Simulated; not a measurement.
# F8Li4Cs4, PBEsol: a self-consistent calculation at fixed positions

Program: an electronic-structure code (development build), plane waves with its own PAW datasets. The cell is strained, with displaced atoms. It was generated, and needn't be a real material.

## Input

Lengths are in Å, energies in eV and positions fractional. Keys for the starting density, mixing and convergence are left out.

```yaml
crystal:
  lattice:
    - [6.084265, -0.037372, -0.012986]
    - [3.078323, -5.786767, -0.113116]
    - [0.134742, -0.150563, -8.199477]
  atoms:
    - { symbol: F, position: [0.662912, 0.685018, 0.756751] }
    - { symbol: F, position: [0.33397, 0.321667, 0.244275] }
    - { symbol: Li, position: [0.46518, 0.582945, 0.627383] }
    - { symbol: Li, position: [0.957753, 0.573788, 0.861305] }
    - { symbol: Li, position: [0.532616, 0.418627, 0.34804] }
    - { symbol: Li, position: [0.037492, 0.416279, 0.140531] }
    - { symbol: Cs, position: [0.664519, 0.172623, 0.931556] }
    - { symbol: Cs, position: [0.145921, 0.179095, 0.564672] }
    - { symbol: Cs, position: [0.331166, 0.820838, 0.079892] }
    - { symbol: Cs, position: [0.842957, 0.826833, 0.425988] }
    - { symbol: F, position: [0.15434, 0.701075, 0.746416] }
    - { symbol: F, position: [0.833897, 0.315808, 0.252566] }
    - { symbol: F, position: [0.608386, 0.283632, 0.569069] }
    - { symbol: F, position: [0.115568, 0.287638, 0.912908] }
    - { symbol: F, position: [0.407223, 0.713264, 0.428596] }
    - { symbol: F, position: [0.891606, 0.714037, 0.068502] }
kpoints:
  mp_grid: { grid: [4, 3, 3], shift: [0.5, 0.5, 0.0] }
magnetization:
  spin_polarized: false
scf:
  occupations: { method: cold, width: 0.0202 }
  lower_state_search: "off"
hamiltonian:
  pseudopotentials: { kind: paw }
  xc: pbesol
basis:
  ecutwfc: 420
```

## Result

- Free energy: -29580.8928 eV per cell, -1848.8058 eV per atom (its zero depends on the PAW datasets)
- Energy extrapolated to zero smearing: -29580.8928 eV per cell
- Valence electrons: 104
- k-points at the start of the run: 18
- Spin: not polarised

Electrons near each atom are the smooth valence density's integral over a sphere (radii in Å: F 0.96, Li 1.40, Cs 1.40). The spheres may overlap, only waves up to 11 Å⁻¹ are summed, and the values aren't ionic charges.

| Atom | Electrons |
|---|---|
| F 1 | 6.68 |
| F 2 | 6.69 |
| Li 3 | 4.24 |
| Li 4 | 4.62 |
| Li 5 | 4.24 |
| Li 6 | 4.17 |
| Cs 7 | 6.69 |
| Cs 8 | 6.69 |
| Cs 9 | 6.69 |
| Cs 10 | 6.69 |
| F 11 | 6.67 |
| F 12 | 6.70 |
| F 13 | 6.70 |
| F 14 | 6.71 |
| F 15 | 6.71 |
| F 16 | 6.71 |

Long-wave Fourier components of the smooth valence density, as its integral over the cell times exp(-iG·r), in electrons:

| h k l | d, Å | Re | Im |
|---|---|---|---|
| 0 0 1 | 8.195 | -0.23 | -0.48 |
| 0 1 0 | 5.765 | -13.5 | 0.28 |
| 1 1 0 | 5.406 | 0.69 | -0.20 |
| 1 0 0 | 5.354 | 0.67 | 0.70 |
| 0 1 1 | 4.799 | -7.71 | 1.03 |
| 0 1 -1 | 4.636 | 7.30 | -0.31 |
| 1 1 1 | 4.584 | -13.7 | 0.34 |
| 1 0 -1 | 4.484 | 13.1 | -1.48 |
| 1 0 1 | 4.480 | 12.9 | 0.95 |
| 1 1 -1 | 4.445 | -14.7 | 2.05 |
| 0 0 2 | 4.098 | 0.12 | 0.80 |
| 0 1 2 | 3.399 | 11.9 | 0.10 |
| 1 1 2 | 3.319 | 1.22 | -1.04 |
| 0 1 -2 | 3.283 | 10.6 | 0.43 |

This state isn't known to be the ground state.
